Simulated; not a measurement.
# CSnH6, PBE: a self-consistent calculation at fixed positions

Program: an electronic-structure code (development build), plane waves with its own PAW datasets. The system is an isolated atom, molecule or cluster in a periodic box.

## Input

Lengths are in Å, energies in eV and positions fractional. Keys for the starting density, mixing and convergence are left out.

```yaml
crystal:
  lattice:
    - [11.939306, 0.0, 0.0]
    - [0.0, 12.011664, 0.0]
    - [0.0, 0.0, 12.153532]
  atoms:
    - { symbol: C, position: [0.428761951, 0.442438906, 0.424999893] }
    - { symbol: Sn, position: [0.518257634, 0.542480224, 0.543873633] }
    - { symbol: H, position: [0.477633937, 0.444399466, 0.345903411] }
    - { symbol: H, position: [0.352109935, 0.474070982, 0.425706216] }
    - { symbol: H, position: [0.428795028, 0.349988832, 0.454873119] }
    - { symbol: H, position: [0.442433297, 0.650011168, 0.588328748] }
    - { symbol: H, position: [0.554909781, 0.451901804, 0.654096589] }
    - { symbol: H, position: [0.647890065, 0.574734327, 0.489746547] }
kpoints:
  mp_grid: { grid: [1, 1, 1], shift: [0.0, 0.0, 0.0] }
magnetization:
  spin_polarized: false
scf:
  occupations: { method: fixed }
  lower_state_search: "off"
hamiltonian:
  pseudopotentials: { kind: paw }
  xc: pbe
basis:
  ecutwfc: 420
```

## Result

- Free energy: -6369.3962 eV per cell, -796.1745 eV per atom (its zero depends on the PAW datasets)
- Valence electrons: 24
- k-points at the start of the run: 1
- Spin: not polarised

Electrons near each atom are the smooth valence density's integral over a sphere (radii in Å: C 1.06, Sn 1.40, H 0.66). The spheres may overlap, only waves up to 11 Å⁻¹ are summed, and the values aren't ionic charges.

| Atom | Electrons |
|---|---|
| C 1 | 4.41 |
| Sn 2 | 12.59 |
| H 3 | 0.82 |
| H 4 | 1.01 |
| H 5 | 0.78 |
| H 6 | 0.67 |
| H 7 | 0.64 |
| H 8 | 0.65 |

Long-wave Fourier components of the smooth valence density, as its integral over the cell times exp(-iG·r), in electrons:

| h k l | d, Å | Re | Im |
|---|---|---|---|
| 0 0 1 | 12.153 | -21.1 | 1.68 |
| 0 1 0 | 12.012 | -21.4 | 1.82 |
| 1 0 0 | 11.939 | -21.6 | -0.66 |
| 0 1 1 | 8.543 | 16.6 | -3.47 |
| 0 1 -1 | 8.543 | 21.0 | -0.46 |
| 1 0 1 | 8.517 | 17.2 | -1.44 |
| 1 0 -1 | 8.517 | 20.7 | 2.36 |
| 1 1 0 | 8.468 | 17.9 | -1.40 |
| 1 -1 0 | 8.468 | 20.7 | 2.14 |
| 1 1 1 | 6.948 | -11.9 | 3.98 |
| 1 1 -1 | 6.948 | -19.3 | -0.66 |
| 1 -1 1 | 6.948 | -18.7 | -1.00 |
| 1 -1 -1 | 6.948 | -18.0 | -3.21 |
| 0 0 2 | 6.077 | 14.2 | -2.93 |

This state isn't known to be the ground state.
